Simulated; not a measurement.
# B4As4, PBE: a self-consistent calculation at fixed positions

Program: an electronic-structure code (development build), plane waves with its own PAW datasets. The cell is strained, with displaced atoms. It was generated, and needn't be a real material.

## Input

Lengths are in Å, energies in eV and positions fractional. Keys for the starting density, mixing and convergence are left out.

```yaml
crystal:
  lattice:
    - [-2.361439, 2.376925, 4.76632]
    - [2.381095, -2.433008, 4.80419]
    - [2.331126, 2.364826, -0.009107]
  atoms:
    - { symbol: B, position: [0.012428, 0.004692, 0.080203] }
    - { symbol: B, position: [0.957284, 0.532467, 0.526002] }
    - { symbol: B, position: [0.447715, 0.031318, 0.513425] }
    - { symbol: B, position: [0.517772, 0.573631, 0.029409] }
    - { symbol: As, position: [0.14594, 0.1314, 0.482169] }
    - { symbol: As, position: [0.073195, 0.647425, 0.013071] }
    - { symbol: As, position: [0.612592, 0.093953, 0.992671] }
    - { symbol: As, position: [0.64757, 0.592264, 0.475195] }
kpoints:
  mp_grid: { grid: [4, 3, 5], shift: [0.5, 0.0, 0.5] }
magnetization:
  spin_polarized: false
scf:
  occupations: { method: gaussian, width: 0.067 }
  lower_state_search: "off"
hamiltonian:
  pseudopotentials: { kind: paw }
  xc: pbe
basis:
  ecutwfc: 420
```

## Result

- Free energy: -20040.8925 eV per cell, -2505.1116 eV per atom (its zero depends on the PAW datasets)
- Energy extrapolated to zero smearing: -20040.8921 eV per cell
- Valence electrons: 72
- k-points at the start of the run: 30
- Spin: not polarised

Electrons near each atom are the smooth valence density's integral over a sphere (radii in Å: B 1.15, As 1.40). The spheres may overlap, only waves up to 11 Å⁻¹ are summed, and the values aren't ionic charges.

| Atom | Electrons |
|---|---|
| B 1 | 3.11 |
| B 2 | 3.54 |
| B 3 | 3.61 |
| B 4 | 3.25 |
| As 5 | 15.02 |
| As 6 | 14.57 |
| As 7 | 14.39 |
| As 8 | 15.22 |

Long-wave Fourier components of the smooth valence density, as its integral over the cell times exp(-iG·r), in electrons:

| h k l | d, Å | Re | Im |
|---|---|---|---|
| 0 1 0 | 5.547 | 1.20 | 1.71 |
| 1 0 0 | 5.489 | 1.89 | 2.69 |
| 1 1 0 | 4.785 | -7.34 | -2.33 |
| 1 -1 0 | 3.377 | 0.81 | -9.41 |
| 0 0 1 | 3.320 | -0.14 | -3.92 |
| 1 2 0 | 2.897 | -6.32 | 6.10 |
| 2 1 0 | 2.872 | -2.41 | 3.05 |
| 0 1 -1 | 2.868 | 2.71 | 3.82 |
| 1 0 1 | 2.852 | 0.70 | 1.05 |
| 0 1 1 | 2.831 | 4.68 | 5.55 |
| 1 0 -1 | 2.830 | 1.36 | 3.17 |
| 0 2 0 | 2.774 | 8.41 | -38.3 |
| 2 0 0 | 2.745 | 6.59 | -34.1 |
| 1 1 -1 | 2.735 | 3.66 | 37.3 |

This state isn't known to be the ground state.
